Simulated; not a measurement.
# Mg3Au3Gd3, r2SCAN: a self-consistent calculation at fixed positions

Program: an electronic-structure code (development build), plane waves with its own PAW datasets. The cell is a slab in vacuum. It was generated, and needn't be a real material.

## Input

Lengths are in Å, energies in eV and positions fractional. Keys for the starting density, mixing and convergence are left out.

```yaml
crystal:
  lattice:
    - [7.686475, 0.0, 0.0]
    - [4.415777, 7.634071, 0.0]
    - [0.0, 0.0, 20.24877292]
  atoms:
    - { symbol: Mg, position: [0.233501, 0.756852, 0.41977852] }
    - { symbol: Mg, position: [0.094506, 0.075026, 0.4973955] }
    - { symbol: Mg, position: [0.817629, 0.919086, 0.4577235] }
    - { symbol: Au, position: [0.116761, 0.745963, 0.54952488] }
    - { symbol: Au, position: [0.410552, 0.143193, 0.51802918] }
    - { symbol: Au, position: [0.840346, 0.354347, 0.58022148] }
    - { symbol: Gd, position: [0.633088, 0.341614, 0.43538388] }
    - { symbol: Gd, position: [0.048016, 0.489317, 0.45889366] }
    - { symbol: Gd, position: [0.545514, 0.738455, 0.54052839] }
kpoints:
  mp_grid: { grid: [3, 3, 1], shift: [0.0, 0.0, 0.0] }
magnetization:
  spin_polarized: false
scf:
  occupations: { method: fermi_dirac, width: 0.0284 }
hamiltonian:
  pseudopotentials: { kind: paw }
  xc: r2scan
efield:
  axis: 3
  dipole_correction: true
basis:
  ecutwfc: 500
```

## Result

- Free energy: -73281.6726 eV per cell, -8142.4081 eV per atom (its zero depends on the PAW datasets)
- Energy extrapolated to zero smearing: -73281.6563 eV per cell
- Valence electrons: 141
- k-points at the start of the run: 5
- Spin: not polarised

Electrons near each atom are the smooth valence density's integral over a sphere (radii in Å: Mg 1.40, Au 1.40, Gd 1.40). The spheres may overlap, only waves up to 11 Å⁻¹ are summed, and the values aren't ionic charges.

| Atom | Electrons |
|---|---|
| Mg 1 | 8.87 |
| Mg 2 | 8.89 |
| Mg 3 | 8.89 |
| Au 4 | 17.80 |
| Au 5 | 17.78 |
| Au 6 | 17.77 |
| Gd 7 | 15.78 |
| Gd 8 | 15.77 |
| Gd 9 | 15.78 |

Long-wave Fourier components of the smooth valence density, as its integral over the cell times exp(-iG·r), in electrons:

| h k l | d, Å | Re | Im |
|---|---|---|---|
| 0 0 1 | 20.249 | -132 | 2.43 |
| 0 0 2 | 10.124 | 106 | -4.46 |
| 0 1 0 | 7.634 | -9.53 | 0.90 |
| 0 1 1 | 7.143 | 6.26 | -0.55 |
| 0 1 -1 | 7.143 | 8.02 | -1.78 |
| 1 1 0 | 7.065 | 10.5 | -4.95 |
| 0 0 3 | 6.750 | -71.8 | 5.70 |
| 1 1 1 | 6.671 | 3.75 | 0.96 |
| 1 1 -1 | 6.671 | -18.8 | 6.60 |
| 1 0 0 | 6.654 | 9.21 | -0.67 |
| 1 0 1 | 6.321 | -10.4 | 3.66 |
| 1 0 -1 | 6.321 | -5.62 | 0.21 |
| 0 1 2 | 6.096 | 2.11 | -0.05 |
| 0 1 -2 | 6.096 | -3.64 | 3.52 |

This state isn't known to be the ground state.
